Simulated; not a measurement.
# O2CoH, HSE06: a self-consistent calculation at fixed positions

Program: an electronic-structure code (development build), plane waves with its own PAW datasets. The cell is a crystal's, with a point defect. It was generated, and needn't be a real material.

## Input

Lengths are in Å, energies in eV and positions fractional. Keys for the starting density, mixing and convergence are left out.

```yaml
crystal:
  lattice:
    - [2.855411, 0.069435, 0.003431]
    - [-1.367572, 2.374954, 0.033559]
    - [-1.402386, 0.831127, 4.408576]
  atoms:
    - { symbol: O, position: [0.00814, 0.00912, 0.012567] }
    - { symbol: O, position: [0.427312, 0.592205, 0.221032] }
    - { symbol: Co, position: [0.579631, 0.382317, 0.784061], spin: 3.0 }
    - { symbol: H, position: [0.466193, 0.516689, 0.479122] }
kpoints:
  mp_grid: { grid: [7, 8, 4], shift: [0, 0, 0] }
magnetization:
  spin_polarized: true
scf:
  occupations: { method: fermi_dirac }
hamiltonian:
  pseudopotentials: { kind: paw }
  xc: hse06
basis:
  ecutwfc: 420
```

## Result

- Free energy: -6264.5047 eV per cell, -1566.1262 eV per atom (its zero depends on the PAW datasets)
- Energy extrapolated to zero smearing: -6264.4967 eV per cell
- Valence electrons: 30
- k-points at the start of the run: 114
- Spin: collinear
- Total spin moment of the cell: about 0.0 μB

Electrons near each atom are the smooth valence density's integral over a sphere (radii in Å: O 0.95, Co 1.39, H 0.66). The spheres may overlap, only waves up to 11 Å⁻¹ are summed, and the values aren't ionic charges. The spin moments are the program's own, from other spheres that don't overlap.

| Atom | Electrons | Spin moment, μB |
|---|---|---|
| O 1 | 5.66 | -0.65 |
| O 2 | 5.55 | -0.51 |
| Co 3 | 17.44 | 1.03 |
| H 4 | 0.98 | 0.01 |

Long-wave Fourier components of the smooth valence density, as the integral over the cell of the density times exp(-iG·r), in electrons:

| h k l | d, Å | Re | Im |
|---|---|---|---|
| 0 0 1 | 4.397 | 8.41 | 8.58 |
| 1 0 0 | 2.472 | -10.1 | 3.54 |
| 1 -1 -1 | 2.369 | -9.01 | -3.21 |
| 0 1 0 | 2.356 | -7.96 | -5.63 |
| 1 0 -1 | 2.333 | 8.12 | 7.18 |
| 0 1 1 | 2.282 | 10.7 | -6.51 |
| 1 -1 0 | 2.248 | 9.09 | -6.94 |
| 0 0 2 | 2.199 | -8.85 | 2.80 |
| 1 0 1 | 2.013 | -4.79 | -5.24 |
| 1 -1 -2 | 1.954 | -5.58 | 5.64 |
| 0 1 -1 | 1.918 | -6.39 | 3.39 |
| 0 1 2 | 1.804 | 13.0 | 1.60 |
| 1 0 -2 | 1.804 | 13.4 | -0.21 |
| 1 -1 1 | 1.765 | 12.9 | -0.07 |

This state isn't known to be the ground state. A hybrid can settle in a wrong state on a partly filled d or f shell, so these values are doubtful.
